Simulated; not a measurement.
# Ag3SIAl2CdSe4, r2SCAN: a self-consistent calculation at fixed positions

Program: an electronic-structure code (development build), plane waves with its own PAW datasets. The cell is a stack of two films. It was generated, and needn't be a real material.

## Input

Lengths are in Å, energies in eV and positions fractional. Keys for the starting density, mixing and convergence are left out.

```yaml
crystal:
  lattice:
    - [5.307483, -0.005861, 0.023542]
    - [0.005861, -5.285075, -0.021092]
    - [0.051041, 0.045728, 11.64619]
  atoms:
    - { symbol: Ag, position: [0.386811, 0.072408, 0.105143] }
    - { symbol: Ag, position: [0.904737, 0.03207, 0.276237] }
    - { symbol: Ag, position: [0.958405, 0.515254, 0.104619] }
    - { symbol: S, position: [0.895498, 0.055744, 0.065724] }
    - { symbol: I, position: [0.341068, 0.560792, 0.259799] }
    - { symbol: Al, position: [0.283561, 0.466069, 0.727678] }
    - { symbol: Cd, position: [0.777667, 0.985131, 0.732982] }
    - { symbol: Al, position: [0.77083, 0.461395, 0.431228] }
    - { symbol: Se, position: [0.024394, 0.232599, 0.59641] }
    - { symbol: Se, position: [0.046578, 0.748505, 0.863898] }
    - { symbol: Se, position: [0.549302, 0.694743, 0.612855] }
    - { symbol: Se, position: [0.514478, 0.229244, 0.870431] }
kpoints:
  mp_grid: { grid: [4, 4, 2], shift: [0.0, 0.0, 0.0] }
magnetization:
  spin_polarized: false
scf:
  occupations: { method: fermi_dirac }
  lower_state_search: "off"
hamiltonian:
  pseudopotentials: { kind: paw }
  xc: r2scan
basis:
  ecutwfc: 500
```

## Result

- Free energy: -62507.8934 eV per cell, -5208.9911 eV per atom (its zero depends on the PAW datasets)
- Energy extrapolated to zero smearing: -62507.7784 eV per cell
- Valence electrons: 170
- k-points at the start of the run: 20
- Spin: not polarised

Electrons near each atom are the smooth valence density's integral over a sphere (radii in Å: Ag 1.40, S 1.32, I 1.40, Al 1.40, Cd 1.40, Se 1.40). The spheres may overlap, only waves up to 11 Å⁻¹ are summed, and the values aren't ionic charges.

| Atom | Electrons |
|---|---|
| Ag 1 | 17.87 |
| Ag 2 | 17.93 |
| Ag 3 | 17.94 |
| S 4 | 5.27 |
| I 5 | 15.07 |
| Al 6 | 2.25 |
| Cd 7 | 19.07 |
| Al 8 | 1.62 |
| Se 9 | 15.15 |
| Se 10 | 14.99 |
| Se 11 | 15.21 |
| Se 12 | 15.03 |

Long-wave Fourier components of the smooth valence density, as its integral over the cell times exp(-iG·r), in electrons:

| h k l | d, Å | Re | Im |
|---|---|---|---|
| 0 0 1 | 11.646 | 21.8 | 3.57 |
| 0 0 2 | 5.823 | -32.1 | -30.9 |
| 1 0 0 | 5.307 | 15.8 | 10.1 |
| 0 1 0 | 5.285 | 18.2 | -5.10 |
| 1 0 1 | 4.846 | -17.5 | -16.6 |
| 0 1 -1 | 4.827 | 8.43 | -15.4 |
| 1 0 -1 | 4.813 | 20.9 | -1.83 |
| 0 1 1 | 4.798 | -0.87 | 6.89 |
| 1 0 2 | 3.940 | -1.53 | -13.6 |
| 0 1 -2 | 3.929 | -10.4 | -11.6 |
| 1 0 -2 | 3.905 | -4.21 | -7.91 |
| 0 1 2 | 3.898 | -20.4 | -6.03 |
| 0 0 3 | 3.882 | -6.65 | 15.8 |
| 1 1 0 | 3.749 | 2.46 | 22.0 |

This state isn't known to be the ground state.
